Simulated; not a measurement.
# I6Si2, PBE with spin-orbit coupling: a self-consistent calculation at fixed positions

Program: an electronic-structure code (development build), plane waves with its own PAW datasets. The cell is strained, with displaced atoms. It was generated, and needn't be a real material.

## Input

Lengths are in Å, energies in eV and positions fractional. Keys for the starting density, mixing and convergence are left out.

```yaml
crystal:
  lattice:
    - [6.998893, 0.072714, -0.050777]
    - [-3.436474, 6.069044, 0.036154]
    - [-3.530922, 2.011621, 7.221099]
  atoms:
    - { symbol: I, position: [0.758057, 0.922267, 0.248953] }
    - { symbol: I, position: [0.076557, 0.59556, 0.244291] }
    - { symbol: I, position: [0.436181, 0.234359, 0.279223] }
    - { symbol: I, position: [0.227812, 0.110859, 0.725987] }
    - { symbol: I, position: [0.903865, 0.397936, 0.741064] }
    - { symbol: I, position: [0.594842, 0.768938, 0.746882] }
    - { symbol: Si, position: [0.053423, 0.95778, 0.163866] }
    - { symbol: Si, position: [0.942363, 0.036568, 0.852521] }
kpoints:
  mp_grid: { grid: [3, 3, 3], shift: [0.0, 0.5, 0.5] }
magnetization:
  noncollinear: true
  spin_orbit: true
scf:
  occupations: { method: fermi_dirac }
hamiltonian:
  pseudopotentials: { kind: paw_fr }
  xc: pbe
total_charge: -1
basis:
  ecutwfc: 420
```

## Result

- Free energy: -46362.2322 eV per cell, -5795.2790 eV per atom (its zero depends on the PAW datasets)
- Energy extrapolated to zero smearing: -46362.1578 eV per cell
- Valence electrons: 111
- k-points at the start of the run: 14
- Spin: spinor wavefunctions, with every site's spin moment under 0.01 μB

Electrons near each atom are the smooth valence density's integral over a sphere (radii in Å: I 1.40, Si 1.40). The spheres may overlap, only waves up to 11 Å⁻¹ are summed, and the values aren't ionic charges.

| Atom | Electrons |
|---|---|
| I 1 | 15.23 |
| I 2 | 15.20 |
| I 3 | 15.18 |
| I 4 | 15.21 |
| I 5 | 15.20 |
| I 6 | 15.25 |
| Si 7 | 3.85 |
| Si 8 | 3.95 |

Long-wave Fourier components of the smooth valence density, as its integral over the cell times exp(-iG·r), in electrons:

| h k l | d, Å | Re | Im |
|---|---|---|---|
| 0 0 1 | 7.191 | -2.04 | -0.20 |
| 1 0 0 | 5.876 | 7.42 | 4.20 |
| 0 1 0 | 5.868 | 8.91 | -2.97 |
| 1 -1 -1 | 5.818 | 9.72 | -1.54 |
| 1 0 -1 | 5.352 | 6.29 | 1.19 |
| 0 1 1 | 5.321 | 6.37 | 3.24 |
| 1 -1 0 | 5.223 | 4.50 | 0.49 |
| 1 -1 -2 | 4.045 | -1.23 | -2.08 |
| 0 1 -1 | 4.034 | -3.80 | 5.00 |
| 1 0 1 | 4.026 | 2.82 | 3.33 |
| 0 0 2 | 3.596 | -69.2 | -1.88 |
| 1 1 0 | 3.550 | -30.0 | 1.42 |
| 1 0 -2 | 3.546 | -1.33 | 1.69 |
| 0 1 2 | 3.530 | -0.64 | 0.61 |

This state isn't known to be the ground state.
